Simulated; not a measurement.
# InSbTeSe2, PBE with spin-orbit coupling: a self-consistent calculation at fixed positions

Program: an electronic-structure code (development build), plane waves with its own PAW datasets. The cell is a crystal's, with a point defect. It was generated, and needn't be a real material.

## Input

Lengths are in Å, energies in eV and positions fractional. Keys for the starting density, mixing and convergence are left out.

```yaml
crystal:
  lattice:
    - [2.08329, 3.634243, -0.000384]
    - [-2.10117, 3.644566, 0.003377]
    - [-0.003032, -2.422137, 10.007477]
  atoms:
    - { symbol: In, position: [0.346373, 0.393182, 0.162603] }
    - { symbol: Sb, position: [0.596517, 0.576506, 0.801512] }
    - { symbol: Te, position: [0.232688, 0.191431, 0.626279] }
    - { symbol: Se, position: [0.807265, 0.787064, 0.345518] }
    - { symbol: Se, position: [0.033768, 0.976185, 0.995666] }
kpoints:
  mp_grid: { grid: [5, 5, 2], shift: [0.5, 0.5, 0.5] }
magnetization:
  noncollinear: true
  spin_orbit: true
scf:
  occupations: { method: fermi_dirac }
hamiltonian:
  pseudopotentials: { kind: paw_fr }
  xc: pbe
basis:
  ecutwfc: 420
```

## Result

- Free energy: -30008.9291 eV per cell, -6001.7858 eV per atom (its zero depends on the PAW datasets)
- Energy extrapolated to zero smearing: -30008.9162 eV per cell
- Valence electrons: 76
- k-points at the start of the run: 25
- Spin: spinor wavefunctions, with every site's spin moment under 0.01 μB

Electrons near each atom are the smooth valence density's integral over a sphere (radii in Å: In 1.40, Sb 1.40, Te 1.40, Se 1.40). The spheres may overlap, only waves up to 11 Å⁻¹ are summed, and the values aren't ionic charges.

| Atom | Electrons |
|---|---|
| In 1 | 11.21 |
| Sb 2 | 12.91 |
| Te 3 | 14.00 |
| Se 4 | 14.79 |
| Se 5 | 14.94 |

Long-wave Fourier components of the smooth valence density, as its integral over the cell times exp(-iG·r), in electrons:

| h k l | d, Å | Re | Im |
|---|---|---|---|
| 0 0 1 | 10.008 | 6.91 | 1.38 |
| 0 0 2 | 5.004 | -5.75 | -1.15 |
| 1 1 -1 | 3.613 | 0.69 | -6.11 |
| 0 1 0 | 3.610 | 2.93 | 2.80 |
| 1 0 0 | 3.594 | 4.05 | -3.27 |
| 1 1 0 | 3.538 | -3.39 | 0.70 |
| 0 1 -1 | 3.532 | -6.45 | 2.79 |
| 1 0 -1 | 3.520 | -2.12 | 2.66 |
| 0 0 3 | 3.336 | 14.3 | -0.68 |
| 0 1 1 | 3.274 | 8.87 | -1.07 |
| 1 1 -2 | 3.274 | 10.2 | -3.79 |
| 1 0 1 | 3.259 | 8.63 | -8.89 |
| 1 1 1 | 3.114 | 45.9 | 6.57 |
| 0 1 -2 | 3.107 | 45.1 | -3.31 |

This state isn't known to be the ground state.
